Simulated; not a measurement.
# P2Ag2K4, a composed functional: a self-consistent calculation at fixed positions

Program: an electronic-structure code (development build), plane waves with its own PAW datasets. The cell is strained, with displaced atoms. It was generated, and needn't be a real material.

## Input

Lengths are in Å, energies in eV and positions fractional. Keys for the starting density, mixing and convergence are left out.

```yaml
crystal:
  lattice:
    - [4.89353, 3.787495, -0.018299]
    - [4.881419, -3.772048, 0.002713]
    - [0.009472, 0.016288, -5.858949]
  atoms:
    - { symbol: P, position: [0.252609, 0.734434, 0.754291] }
    - { symbol: P, position: [0.771041, 0.218768, 0.235854] }
    - { symbol: Ag, position: [0.530789, 0.4898, 0.987113] }
    - { symbol: Ag, position: [0.499214, 0.467789, 0.490973] }
    - { symbol: K, position: [0.679593, 0.964769, 0.776938] }
    - { symbol: K, position: [0.308136, 0.013437, 0.290208] }
    - { symbol: K, position: [0.91666, 0.712272, 0.226901] }
    - { symbol: K, position: [0.041541, 0.34654, 0.755802] }
kpoints:
  mp_grid: { grid: [3, 3, 3], shift: [0.0, 0.0, 0.0] }
magnetization:
  spin_polarized: false
scf:
  occupations: { method: fermi_dirac }
  lower_state_search: "off"
hamiltonian:
  pseudopotentials: { kind: paw }
  xc: { exchange: pbe, correlation: lda }
basis:
  ecutwfc: 420
```

## Result

- Free energy: -23066.0814 eV per cell, -2883.2602 eV per atom (its zero depends on the PAW datasets)
- Energy extrapolated to zero smearing: -23066.0812 eV per cell
- Valence electrons: 84
- k-points at the start of the run: 14
- Spin: not polarised

Electrons near each atom are the smooth valence density's integral over a sphere (radii in Å: P 1.39, Ag 1.40, K 1.40). The spheres may overlap, only waves up to 11 Å⁻¹ are summed, and the values aren't ionic charges.

| Atom | Electrons |
|---|---|
| P 1 | 4.54 |
| P 2 | 4.56 |
| Ag 3 | 18.23 |
| Ag 4 | 18.18 |
| K 5 | 7.88 |
| K 6 | 7.87 |
| K 7 | 7.88 |
| K 8 | 7.88 |

Long-wave Fourier components of the smooth valence density, as the integral over the cell of the density times exp(-iG·r), in electrons:

| h k l | d, Å | Re | Im |
|---|---|---|---|
| 1 0 0 | 5.989 | -25.4 | 4.72 |
| 0 1 0 | 5.971 | -24.5 | -2.34 |
| 0 0 1 | 5.859 | 1.19 | 0.63 |
| 1 1 0 | 4.887 | 21.9 | 1.51 |
| 1 0 1 | 4.202 | 0.99 | 5.49 |
| 0 1 -1 | 4.187 | -4.14 | 6.50 |
| 0 1 1 | 4.177 | 1.95 | -0.50 |
| 1 0 -1 | 4.175 | 2.02 | 6.70 |
| 1 -1 0 | 3.780 | 19.4 | -5.31 |
| 1 1 1 | 3.759 | -1.69 | -3.41 |
| 1 1 -1 | 3.747 | 1.16 | -0.96 |
| 1 -1 1 | 3.184 | -19.5 | -1.94 |
| 1 -1 -1 | 3.168 | 19.3 | 3.74 |
| 2 1 0 | 2.996 | -39.1 | -0.22 |

This state isn't known to be the ground state.
